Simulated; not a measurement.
# Er2O8Cr2, a composed functional +U: a self-consistent calculation at fixed positions

Program: an electronic-structure code (development build), plane waves with its own PAW datasets. The cell is strained, with displaced atoms. It was generated, and needn't be a real material.

## Input

Lengths are in Å, energies in eV and positions fractional. Keys for the starting density, mixing and convergence are left out.

```yaml
crystal:
  lattice:
    - [-3.549528, 3.440701, 3.051147]
    - [3.546867, -3.35117, 2.946123]
    - [3.612929, 3.414571, -2.949155]
  atoms:
    - { symbol: Er, position: [0.874916, 0.126124, 0.760566] }
    - { symbol: Er, position: [0.114542, 0.862366, 0.24285] }
    - { symbol: O, position: [0.639398, 0.206328, 0.440092] }
    - { symbol: O, position: [0.198123, 0.259445, 0.571892] }
    - { symbol: O, position: [0.261727, 0.198375, 0.066169] }
    - { symbol: O, position: [0.203327, 0.637001, 0.938401] }
    - { symbol: O, position: [0.371789, 0.810697, 0.572497] }
    - { symbol: O, position: [0.806244, 0.371194, 0.062144] }
    - { symbol: O, position: [0.746532, 0.80858, 0.940531] }
    - { symbol: O, position: [0.807586, 0.737814, 0.443878] }
    - { symbol: Cr, position: [0.622847, 0.381513, 0.253113] }
    - { symbol: Cr, position: [0.371969, 0.622442, 0.749144] }
kpoints:
  mp_grid: { grid: [4, 4, 4], shift: [0.0, 0.5, 0.0] }
magnetization:
  spin_polarized: false
scf:
  occupations: { method: fermi_dirac }
hamiltonian:
  pseudopotentials: { kind: paw }
  xc: { exchange: { rpw86: 0.29, slater: 0.71 }, correlation: lda }
  hubbard:
    projectors: all-electron-ortho-atomic
    sites:
      - { species: Cr, l: d, u_eff: 6.96 }
      - { species: Er, l: f, u_eff: 4.97 }
basis:
  ecutwfc: 420
```

## Result

- Free energy: -35134.3822 eV per cell, -2927.8652 eV per atom (its zero depends on the PAW datasets)
- Energy extrapolated to zero smearing: -35134.2712 eV per cell
- Valence electrons: 120
- k-points at the start of the run: 32
- Spin: not polarised

Electrons near each atom are the smooth valence density's integral over a sphere (radii in Å: Er 1.40, O 0.95, Cr 1.40). The spheres may overlap, only waves up to 11 Å⁻¹ are summed, and the values aren't ionic charges.

| Atom | Electrons |
|---|---|
| Er 1 | 20.34 |
| Er 2 | 20.33 |
| O 3 | 5.76 |
| O 4 | 5.70 |
| O 5 | 5.76 |
| O 6 | 5.72 |
| O 7 | 5.79 |
| O 8 | 5.69 |
| O 9 | 5.74 |
| O 10 | 5.72 |
| Cr 11 | 16.35 |
| Cr 12 | 16.28 |

Eigenvalues of the Hubbard occupation matrices (for one spin):

- Er 1 4f: 0.01 0.81 0.98 0.98 0.99 0.99 0.99
- Er 2 4f: 0.01 0.82 0.98 0.98 0.99 0.99 0.99
- Cr 11 3d: 0.38 0.39 0.41 0.42 0.57
- Cr 12 3d: 0.36 0.39 0.41 0.42 0.61

Long-wave Fourier components of the smooth valence density, as its integral over the cell times exp(-iG·r), in electrons:

| h k l | d, Å | Re | Im |
|---|---|---|---|
| 0 0 1 | 4.995 | 1.97 | 0.66 |
| 1 -1 0 | 4.906 | 0.25 | -0.42 |
| 1 0 -1 | 4.599 | 9.04 | 0.60 |
| 0 1 0 | 4.593 | 6.93 | 0.99 |
| 1 0 0 | 4.580 | 9.56 | 0.73 |
| 0 1 -1 | 4.447 | -8.13 | -1.36 |
| 1 -1 -1 | 3.579 | 58.3 | 1.55 |
| 1 -1 1 | 3.426 | -57.0 | 0.50 |
| 1 1 -1 | 2.998 | -0.33 | 0.40 |
| 0 1 1 | 2.836 | -0.30 | 1.42 |
| 1 0 -2 | 2.806 | 5.23 | 0.27 |
| 2 -1 -1 | 2.805 | -3.63 | -0.20 |
| 1 0 1 | 2.793 | 4.85 | -0.89 |
| 1 -2 0 | 2.771 | 1.17 | 1.74 |

This state isn't known to be the ground state.
